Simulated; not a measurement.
# F6PtMn, r2SCAN with spin-orbit coupling: a self-consistent calculation at fixed positions

Program: an electronic-structure code (development build), plane waves with its own PAW datasets. The cell is strained, with displaced atoms. It was generated, and needn't be a real material.

## Input

Lengths are in Å, energies in eV and positions fractional. Keys for the starting density, mixing and convergence are left out.

```yaml
crystal:
  lattice:
    - [4.838348, -0.055722, -0.027454]
    - [-2.46743, 4.459351, 0.101555]
    - [0.006586, -2.859816, 4.67886]
  atoms:
    - { symbol: F, position: [0.249934, 0.933792, 0.801423] }
    - { symbol: F, position: [0.78849, 0.054841, 0.74371] }
    - { symbol: F, position: [0.672851, 0.537972, 0.7568] }
    - { symbol: F, position: [0.784665, 0.106466, 0.247703] }
    - { symbol: F, position: [0.20091, 0.951865, 0.284141] }
    - { symbol: F, position: [0.39276, 0.504511, 0.26978] }
    - { symbol: Pt, position: [0.004216, 0.018594, 0.028021] }
    - { symbol: Mn, position: [0.491846, 0.994373, 0.533272], spin: 4.5, spin_axis: [0.0012, -0.52152, 0.85324] }
kpoints:
  mp_grid: { grid: [5, 5, 4], shift: [0.0, 0.5, 0.0] }
magnetization:
  noncollinear: true
  spin_orbit: true
scf:
  occupations: { method: cold, width: 0.0547 }
hamiltonian:
  pseudopotentials: { kind: paw_fr }
  xc: r2scan
basis:
  ecutwfc: 500
```

## Result

- Free energy: -21269.0513 eV per cell, -2658.6314 eV per atom (its zero depends on the PAW datasets)
- Energy extrapolated to zero smearing: -21269.0512 eV per cell
- Valence electrons: 75
- k-points at the start of the run: 100
- Spin: spinor wavefunctions
- Total spin moment of the cell: about (0.0, -2.6, 4.2) μB

Electrons near each atom are the smooth valence density's integral over a sphere (radii in Å: F 0.96, Pt 1.40, Mn 1.40). The spheres may overlap, only waves up to 11 Å⁻¹ are summed, and the values aren't ionic charges. The spin moments are the program's own, under a smooth weight round each atom that overlaps its neighbours', so an atom can show some of a neighbour's spin and they needn't add up to the total.

| Atom | Electrons | Spin moment (x, y, z), μB |
|---|---|---|
| F 1 | 6.94 | 0.00, -0.15, 0.25 |
| F 2 | 6.91 | 0.00, -0.32, 0.52 |
| F 3 | 6.77 | 0.00, -0.09, 0.14 |
| F 4 | 7.04 | 0.00, -0.07, 0.12 |
| F 5 | 6.84 | 0.00, -0.20, 0.34 |
| F 6 | 6.76 | 0.00, -0.11, 0.17 |
| Pt 7 | 18.57 | -0.01, -0.18, 0.29 |
| Mn 8 | 15.56 | 0.01, -2.06, 3.38 |

Long-wave Fourier components of the smooth valence density, as its integral over the cell times exp(-iG·r), in electrons:

| h k l | d, Å | Re | Im |
|---|---|---|---|
| 0 0 1 | 4.734 | 1.75 | -0.04 |
| 0 1 -1 | 4.181 | 6.23 | -2.32 |
| 1 -1 0 | 4.135 | 4.36 | 0.20 |
| 1 0 0 | 4.044 | -1.75 | 0.62 |
| 0 1 0 | 3.826 | 33.8 | -1.00 |
| 1 -1 1 | 3.624 | 29.1 | -5.39 |
| 1 0 -1 | 3.604 | 31.6 | 4.31 |
| 1 -1 -1 | 2.773 | 11.8 | 4.45 |
| 1 0 1 | 2.726 | 11.5 | -3.42 |
| 0 1 -2 | 2.718 | 13.2 | 4.31 |
| 1 -2 1 | 2.545 | 7.61 | -1.63 |
| 1 1 -1 | 2.495 | 10.1 | 6.36 |
| 0 1 1 | 2.435 | -2.70 | -0.04 |
| 2 -1 0 | 2.419 | -0.08 | 0.92 |

This state isn't known to be the ground state.
